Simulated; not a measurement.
# Pr4Te2Se4, r2SCAN +U: a self-consistent calculation at fixed positions

Program: an electronic-structure code (development build), plane waves with its own PAW datasets. The cell is a known structure type with other elements put in, at an estimated volume. It was generated, and needn't be a real material.

## Input

Lengths are in Å, energies in eV and positions fractional. Keys for the starting density, mixing and convergence are left out.

```yaml
crystal:
  lattice:
    - [0.0, 4.47427529, 0.0]
    - [8.94855058, 0.0, 0.0]
    - [2.23713714, 2.23713714, -7.11158256]
  atoms:
    - { symbol: Pr, position: [0.344, 0.172, 0.312], spin: 2.0 }
    - { symbol: Pr, position: [0.344, 0.672, 0.312], spin: -2.0 }
    - { symbol: Pr, position: [0.656, 0.328, 0.688], spin: 2.0 }
    - { symbol: Pr, position: [0.656, 0.828, 0.688], spin: -2.0 }
    - { symbol: Te, position: [0.0, 0.0, 0.0] }
    - { symbol: Te, position: [0.0, 0.5, 0.0] }
    - { symbol: Se, position: [0.25, 0.375, 0.5] }
    - { symbol: Se, position: [0.25, 0.875, 0.5] }
    - { symbol: Se, position: [0.75, 0.125, 0.5] }
    - { symbol: Se, position: [0.75, 0.625, 0.5] }
kpoints:
  mp_grid: { grid: [4, 2, 3], shift: [0.5, 0.5, 0.5] }
magnetization:
  spin_polarized: true
scf:
  occupations: { method: fermi_dirac, width: 0.0374 }
hamiltonian:
  pseudopotentials: { kind: paw }
  xc: r2scan
  hubbard:
    projectors: all-electron-ortho-atomic
    sites: [{ species: Pr, l: f, u_eff: 5.65 }]
basis:
  ecutwfc: 500
```

## Result

- Free energy: -63707.5853 eV per cell, -6370.7585 eV per atom (its zero depends on the PAW datasets)
- Energy extrapolated to zero smearing: -63707.5853 eV per cell
- Valence electrons: 148
- k-points at the start of the run: 12
- Spin: collinear
- Total spin moment of the cell: about 0.0 μB

Electrons near each atom are the smooth valence density's integral over a sphere (radii in Å: Pr 1.40, Te 1.40, Se 1.40). The spheres may overlap, only waves up to 11 Å⁻¹ are summed, and the values aren't ionic charges. The spin moments are the program's own, from other spheres that don't overlap.

| Atom | Electrons | Spin moment, μB |
|---|---|---|
| Pr 1 | 10.61 | 1.96 |
| Pr 2 | 10.61 | -1.96 |
| Pr 3 | 10.61 | 1.96 |
| Pr 4 | 10.61 | -1.96 |
| Te 5 | 14.09 | 0.00 |
| Te 6 | 14.09 | 0.00 |
| Se 7 | 15.66 | -0.01 |
| Se 8 | 15.66 | 0.01 |
| Se 9 | 15.66 | -0.01 |
| Se 10 | 15.66 | 0.01 |

Long-wave Fourier components of the smooth valence density, as its integral over the cell times exp(-iG·r), in electrons:

| h k l | d, Å | Re | Im |
|---|---|---|---|
| 0 0 1 | 7.112 | -46.9 | 0.00 |
| 0 2 0 | 4.268 | 6.25 | 0.00 |
| 1 0 1 | 4.268 | 6.25 | 0.00 |
| 1 0 0 | 4.268 | 6.25 | 0.00 |
| 0 2 1 | 4.268 | 6.25 | 0.00 |
| 0 0 2 | 3.556 | 50.7 | 0.00 |
| 0 2 -1 | 3.254 | 44.7 | 0.00 |
| 1 0 2 | 3.254 | 44.7 | 0.00 |
| 1 0 -1 | 3.254 | 44.7 | 0.00 |
| 0 2 2 | 3.254 | 44.7 | 0.00 |
| 1 2 1 | 3.164 | -1.95 | 0.00 |
| 1 -2 0 | 3.164 | -1.98 | 0.00 |
| 1 2 0 | 2.891 | 52.8 | 0.00 |
| 1 -2 1 | 2.891 | 52.8 | 0.00 |

This state isn't known to be the ground state. An open f shell has many self-consistent states, and a run often ends in a higher one.
